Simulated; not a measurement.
# N2O2SH4, a composed functional: a self-consistent calculation at fixed positions

Program: an electronic-structure code (development build), plane waves with its own PAW datasets. The system is an isolated atom, molecule or cluster in a periodic box.

## Input

Lengths are in Å, energies in eV and positions fractional. Keys for the starting density, mixing and convergence are left out.

```yaml
crystal:
  lattice:
    - [12.550195, 0.0, 0.0]
    - [0.0, 9.797636, 0.0]
    - [0.0, 0.0, 9.021354]
  atoms:
    - { symbol: "N", position: [0.390718018, 0.509705914, 0.437491116] }
    - { symbol: O, position: [0.449026587, 0.620029809, 0.494361561] }
    - { symbol: S, position: [0.552459612, 0.564025057, 0.587333572] }
    - { symbol: "N", position: [0.628601524, 0.502407195, 0.434247787] }
    - { symbol: O, position: [0.32814576, 0.465119467, 0.555852799] }
    - { symbol: H, position: [0.436007134, 0.429402309, 0.412666428] }
    - { symbol: H, position: [0.605385564, 0.402168128, 0.420541574] }
    - { symbol: H, position: [0.703366378, 0.494284765, 0.473475979] }
    - { symbol: H, position: [0.296633622, 0.379970191, 0.524775305] }
kpoints:
  mp_grid: { grid: [1, 1, 1], shift: [0.0, 0.0, 0.0] }
magnetization:
  spin_polarized: false
scf:
  occupations: { method: fixed }
  lower_state_search: "off"
hamiltonian:
  pseudopotentials: { kind: paw }
  xc:
    exchange: { pbe: { weight: 1.0, kappa: 0.598, mu: 0.1868 } }
    correlation: pbe
basis:
  ecutwfc: 420
```

## Result

- Free energy: -2842.0679 eV per cell, -315.7853 eV per atom (its zero depends on the PAW datasets)
- Valence electrons: 32
- k-points at the start of the run: 1
- Spin: not polarised

Electrons near each atom are the smooth valence density's integral over a sphere (radii in Å: N 1.02, O 0.95, S 1.32, H 0.66). The spheres may overlap, only waves up to 11 Å⁻¹ are summed, and the values aren't ionic charges.

| Atom | Electrons |
|---|---|
| N 1 | 5.60 |
| O 2 | 5.88 |
| S 3 | 6.00 |
| N 4 | 5.30 |
| O 5 | 5.96 |
| H 6 | 1.02 |
| H 7 | 0.94 |
| H 8 | 0.97 |
| H 9 | 1.05 |

Long-wave Fourier components of the smooth valence density, as its integral over the cell times exp(-iG·r), in electrons:

| h k l | d, Å | Re | Im |
|---|---|---|---|
| 1 0 0 | 12.550 | -23.2 | -4.61 |
| 0 1 0 | 9.798 | -27.9 | 4.01 |
| 0 0 1 | 9.021 | -27.9 | -0.01 |
| 1 1 0 | 7.723 | 19.1 | -0.58 |
| 1 -1 0 | 7.723 | 20.5 | 8.52 |
| 1 0 1 | 7.325 | 21.6 | 4.62 |
| 1 0 -1 | 7.325 | 18.7 | 4.41 |
| 0 1 1 | 6.637 | 23.8 | -3.32 |
| 0 1 -1 | 6.637 | 24.8 | -3.83 |
| 2 0 0 | 6.275 | 5.29 | 4.54 |
| 1 1 1 | 5.867 | -17.4 | -0.98 |
| 1 1 -1 | 5.867 | -15.9 | 1.47 |
| 1 -1 1 | 5.867 | -19.8 | -7.32 |
| 1 -1 -1 | 5.867 | -15.6 | -8.60 |

This state isn't known to be the ground state.
